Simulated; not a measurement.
# NaGdSe2, r2SCAN: a self-consistent calculation at fixed positions

Program: an electronic-structure code (development build), plane waves with its own PAW datasets. The cell is a known structure type with other elements put in, at an estimated volume. It was generated, and needn't be a real material.

## Input

Lengths are in Å, energies in eV and positions fractional. Keys for the starting density, mixing and convergence are left out.

```yaml
crystal:
  lattice:
    - [2.005639, 3.473868, 0.0]
    - [-2.005639, 3.473868, 0.0]
    - [0.0, -2.315909, 7.065022]
  atoms:
    - { symbol: Na, position: [0.0, 0.0, 0.0] }
    - { symbol: Gd, position: [0.5, 0.5, 0.5] }
    - { symbol: Se, position: [0.23958, 0.23958, 0.71874] }
    - { symbol: Se, position: [0.76042, 0.76042, 0.28126] }
kpoints:
  mp_grid: { grid: [5, 5, 3], shift: [0.5, 0.5, 0.5] }
magnetization:
  spin_polarized: false
scf:
  occupations: { method: fermi_dirac, width: 0.0101 }
  lower_state_search: standard
hamiltonian:
  pseudopotentials: { kind: paw }
  xc: r2scan
basis:
  ecutwfc: 500
```

## Result

- Free energy: -21790.1771 eV per cell, -5447.5443 eV per atom (its zero depends on the PAW datasets)
- Energy extrapolated to zero smearing: -21790.1763 eV per cell
- Valence electrons: 59
- k-points at the start of the run: 24
- Spin: not polarised

Electrons near each atom are the smooth valence density's integral over a sphere (radii in Å: Na 1.40, Gd 1.40, Se 1.40). The spheres may overlap, only waves up to 11 Å⁻¹ are summed, and the values aren't ionic charges.

| Atom | Electrons |
|---|---|
| Na 1 | 8.22 |
| Gd 2 | 15.87 |
| Se 3 | 15.19 |
| Se 4 | 15.19 |

Long-wave Fourier components of the smooth valence density, as its integral over the cell times exp(-iG·r), in electrons:

| h k l | d, Å | Re | Im |
|---|---|---|---|
| 0 0 1 | 7.065 | -13.4 | 0.00 |
| 0 0 2 | 3.533 | -3.37 | 0.00 |
| 1 0 0 | 3.428 | -3.06 | 0.00 |
| 0 1 0 | 3.428 | -3.06 | 0.00 |
| 1 1 -1 | 3.428 | -3.06 | 0.00 |
| 1 0 -1 | 3.301 | -4.86 | 0.00 |
| 1 1 0 | 3.301 | -4.86 | 0.00 |
| 0 1 -1 | 3.301 | -4.86 | 0.00 |
| 0 1 1 | 2.905 | 37.5 | 0.00 |
| 1 0 1 | 2.905 | 37.5 | 0.00 |
| 1 1 -2 | 2.905 | 37.5 | 0.00 |
| 0 1 -2 | 2.687 | 3.39 | 0.00 |
| 1 0 -2 | 2.687 | 3.39 | 0.00 |
| 1 1 1 | 2.687 | 3.40 | 0.00 |

This state isn't known to be the ground state.
